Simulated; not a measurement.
# F6BeGe, a composed functional: a self-consistent calculation at fixed positions

Program: an electronic-structure code (development build), plane waves with its own PAW datasets. The cell is a known structure type with other elements put in, then strained and with its atoms displaced. It was generated, and needn't be a real material.

## Input

Lengths are in Å, energies in eV and positions fractional. Keys for the starting density, mixing and convergence are left out.

```yaml
crystal:
  lattice:
    - [2.429486, 4.19303, 0.094796]
    - [-2.367414, 4.157192, 0.069542]
    - [0.00259, -2.695938, 4.357246]
  atoms:
    - { symbol: F, position: [0.233916, 0.654182, 0.800641] }
    - { symbol: F, position: [0.914737, 0.251508, 0.776223] }
    - { symbol: F, position: [0.617116, 0.917634, 0.783099] }
    - { symbol: F, position: [0.789969, 0.34886, 0.210735] }
    - { symbol: F, position: [0.115107, 0.755213, 0.233305] }
    - { symbol: F, position: [0.377191, 0.118707, 0.229777] }
    - { symbol: Be, position: [0.993982, 0.001, 0.016128] }
    - { symbol: Ge, position: [0.494801, 0.487834, 0.498109] }
kpoints:
  mp_grid: { grid: [5, 5, 4], shift: [0.0, 0.5, 0.0] }
magnetization:
  spin_polarized: false
scf:
  occupations: { method: gaussian, width: 0.0822 }
  lower_state_search: "off"
hamiltonian:
  pseudopotentials: { kind: paw }
  xc: { exchange: { slater: 0.33, b88: 0.67 }, correlation: lyp }
basis:
  ecutwfc: 420
```

## Result

- Free energy: -9171.1536 eV per cell, -1146.3942 eV per atom (its zero depends on the PAW datasets)
- Energy extrapolated to zero smearing: -9171.1536 eV per cell
- Valence electrons: 58
- k-points at the start of the run: 51
- Spin: not polarised

Electrons near each atom are the smooth valence density's integral over a sphere (radii in Å: F 0.96, Be 1.31, Ge 1.40). The spheres may overlap, only waves up to 11 Å⁻¹ are summed, and the values aren't ionic charges.

| Atom | Electrons |
|---|---|
| F 1 | 6.68 |
| F 2 | 6.64 |
| F 3 | 6.64 |
| F 4 | 6.71 |
| F 5 | 6.70 |
| F 6 | 6.67 |
| Be 7 | 3.95 |
| Ge 8 | 12.99 |

Long-wave Fourier components of the smooth valence density, as its integral over the cell times exp(-iG·r), in electrons:

| h k l | d, Å | Re | Im |
|---|---|---|---|
| 0 0 1 | 4.409 | -2.88 | -0.44 |
| 1 0 0 | 4.023 | -6.82 | -1.51 |
| 0 1 0 | 3.957 | -6.92 | -1.87 |
| 1 1 -1 | 3.935 | -8.33 | -0.64 |
| 1 1 0 | 3.593 | 14.3 | 0.74 |
| 1 0 -1 | 3.492 | 14.5 | 0.60 |
| 0 1 -1 | 3.488 | 14.6 | 0.17 |
| 1 0 1 | 2.631 | 6.13 | 0.05 |
| 0 1 1 | 2.596 | 4.77 | 1.36 |
| 1 1 -2 | 2.543 | 8.46 | 1.12 |
| 2 1 -1 | 2.422 | -2.14 | 2.05 |
| 1 -1 0 | 2.398 | -7.20 | 0.39 |
| 1 2 -1 | 2.391 | -5.05 | 3.22 |
| 1 1 1 | 2.275 | -6.88 | -1.24 |

This state isn't known to be the ground state.
